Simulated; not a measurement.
# Cs3Al12, a composed functional: a self-consistent calculation at fixed positions

Program: an electronic-structure code (development build), plane waves with its own PAW datasets. The cell is a known structure type with other elements put in, at an estimated volume. It was generated, and needn't be a real material.

## Input

Lengths are in Å, energies in eV and positions fractional. Keys for the starting density, mixing and convergence are left out.

```yaml
crystal:
  lattice:
    - [6.01203, 0.0, 0.0]
    - [3.006015, -10.14925, 0.0]
    - [1.071066, 0.0, -5.860523]
  atoms:
    - { symbol: Cs, position: [0.28855, 0.2735, 0.1911] }
    - { symbol: Cs, position: [0.56205, 0.7265, 0.1911] }
    - { symbol: Al, position: [0.2655, 0.0, 0.0048] }
    - { symbol: Cs, position: [0.7728, 0.0, 0.8505] }
    - { symbol: Al, position: [0.6177, 0.0, 0.3647] }
    - { symbol: Al, position: [0.8149, 0.2366, 0.0771] }
    - { symbol: Al, position: [0.0515, 0.7634, 0.0771] }
    - { symbol: Al, position: [0.4526, 0.2454, 0.6757] }
    - { symbol: Al, position: [0.698, 0.7546, 0.6757] }
    - { symbol: Al, position: [0.0236, 0.153, 0.5442] }
    - { symbol: Al, position: [0.1766, 0.847, 0.5442] }
    - { symbol: Al, position: [0.8379, 0.4672, 0.4379] }
    - { symbol: Al, position: [0.3051, 0.5328, 0.4379] }
    - { symbol: Al, position: [0.9929, 0.4924, 0.924] }
    - { symbol: Al, position: [0.4853, 0.5076, 0.924] }
kpoints:
  mp_grid: { grid: [3, 2, 3], shift: [0.0, 0.5, 0.0] }
magnetization:
  spin_polarized: false
scf:
  occupations: { method: gaussian, width: 0.0966 }
  lower_state_search: "off"
hamiltonian:
  pseudopotentials: { kind: paw }
  xc: { exchange: { rpw86: 0.36, slater: 0.64 }, correlation: lda }
basis:
  ecutwfc: 420
```

## Result

- Free energy: -23169.7709 eV per cell, -1544.6514 eV per atom (its zero depends on the PAW datasets)
- Energy extrapolated to zero smearing: -23169.7388 eV per cell
- Valence electrons: 63
- k-points at the start of the run: 9
- Spin: not polarised

Electrons near each atom are the smooth valence density's integral over a sphere (radii in Å: Cs 1.40, Al 1.40). The spheres may overlap, only waves up to 11 Å⁻¹ are summed, and the values aren't ionic charges.

| Atom | Electrons |
|---|---|
| Cs 1 | 6.89 |
| Cs 2 | 6.89 |
| Al 3 | 1.86 |
| Cs 4 | 6.93 |
| Al 5 | 1.85 |
| Al 6 | 1.85 |
| Al 7 | 1.85 |
| Al 8 | 1.83 |
| Al 9 | 1.83 |
| Al 10 | 1.85 |
| Al 11 | 1.85 |
| Al 12 | 1.81 |
| Al 13 | 1.81 |
| Al 14 | 1.84 |
| Al 15 | 1.84 |

Long-wave Fourier components of the smooth valence density, as its integral over the cell times exp(-iG·r), in electrons:

| h k l | d, Å | Re | Im |
|---|---|---|---|
| 0 1 0 | 10.149 | 4.14 | 0.00 |
| 0 0 1 | 5.861 | 7.06 | -5.38 |
| 1 0 0 | 5.678 | -4.89 | 2.07 |
| 1 1 0 | 5.678 | -4.89 | 2.07 |
| 0 1 1 | 5.075 | 1.83 | 5.23 |
| 0 1 -1 | 5.075 | 1.82 | -5.23 |
| 0 2 0 | 5.075 | -3.33 | 0.00 |
| 1 0 1 | 4.483 | -7.40 | 6.80 |
| 1 1 1 | 4.483 | -7.40 | 6.83 |
| 1 2 0 | 4.453 | 7.03 | 7.49 |
| 1 -1 0 | 4.453 | 7.03 | 7.49 |
| 0 2 1 | 3.836 | -0.19 | 9.60 |
| 0 2 -1 | 3.836 | -0.17 | -9.60 |
| 1 2 1 | 3.802 | 2.46 | -1.03 |

This state isn't known to be the ground state.
